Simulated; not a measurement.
# Ru2Sb4, a composed functional: a self-consistent calculation at fixed positions

Program: an electronic-structure code (development build), plane waves with its own PAW datasets. The cell is a known structure type with other elements put in, at an estimated volume. It was generated, and needn't be a real material.

## Input

Lengths are in Å, energies in eV and positions fractional. Keys for the starting density, mixing and convergence are left out.

```yaml
crystal:
  lattice:
    - [5.929627, 0.0, 0.0]
    - [0.0, 6.754961, 0.0]
    - [0.0, 0.0, 3.242893]
  atoms:
    - { symbol: Ru, position: [0.0, 0.0, 0.0] }
    - { symbol: Ru, position: [0.5, 0.5, 0.5] }
    - { symbol: Sb, position: [0.17, 0.3666, 0.0] }
    - { symbol: Sb, position: [0.83, 0.6334, 0.0] }
    - { symbol: Sb, position: [0.67, 0.1334, 0.5] }
    - { symbol: Sb, position: [0.33, 0.8666, 0.5] }
kpoints:
  mp_grid: { grid: [2, 2, 4], shift: [0, 0, 0] }
magnetization:
  spin_polarized: false
scf:
  occupations: { method: fermi_dirac }
hamiltonian:
  pseudopotentials: { kind: paw }
  xc: { exchange: pbesol, correlation: pbesol, exx: { coeff: 0.107 } }
basis:
  ecutwfc: 420
```

## Result

The hybrid ran on the mesh above. Its free energy and density were then corrected to a 3×3×6 mesh, by adding the change that a PBEsol run showed between the two meshes.

- Free energy: -37325.7176 eV per cell, -6220.9529 eV per atom (its zero depends on the PAW datasets)
- Valence electrons: 92
- k-points at the start of the run: 12
- Spin: not polarised

Electrons near each atom are the smooth valence density's integral over a sphere (radii in Å: Ru 1.40, Sb 1.40). The spheres may overlap, only waves up to 11 Å⁻¹ are summed, and the values aren't ionic charges.

| Atom | Electrons |
|---|---|
| Ru 1 | 15.21 |
| Ru 2 | 15.21 |
| Sb 3 | 13.23 |
| Sb 4 | 13.23 |
| Sb 5 | 13.23 |
| Sb 6 | 13.23 |

Long-wave Fourier components of the smooth valence density, as its integral over the cell times exp(-iG·r), in electrons:

| h k l | d, Å | Re | Im |
|---|---|---|---|
| 1 1 0 | 4.456 | 10.5 | 0.00 |
| 1 -1 0 | 4.456 | 10.5 | 0.00 |
| 0 2 0 | 3.377 | 17.1 | 0.00 |
| 2 0 0 | 2.965 | 0.27 | 0.00 |
| 1 2 0 | 2.935 | 30.1 | 0.00 |
| 1 -2 0 | 2.935 | -30.1 | 0.00 |
| 0 1 1 | 2.924 | -4.34 | 0.00 |
| 0 1 -1 | 2.924 | -4.34 | 0.00 |
| 1 0 1 | 2.845 | 34.9 | 0.00 |
| 1 0 -1 | 2.845 | 34.9 | 0.00 |
| 2 1 0 | 2.715 | -20.4 | 0.00 |
| 2 -1 0 | 2.715 | 20.4 | 0.00 |
| 1 1 1 | 2.622 | -20.5 | 0.00 |
| 1 1 -1 | 2.622 | -20.5 | 0.00 |

This state isn't known to be the ground state.
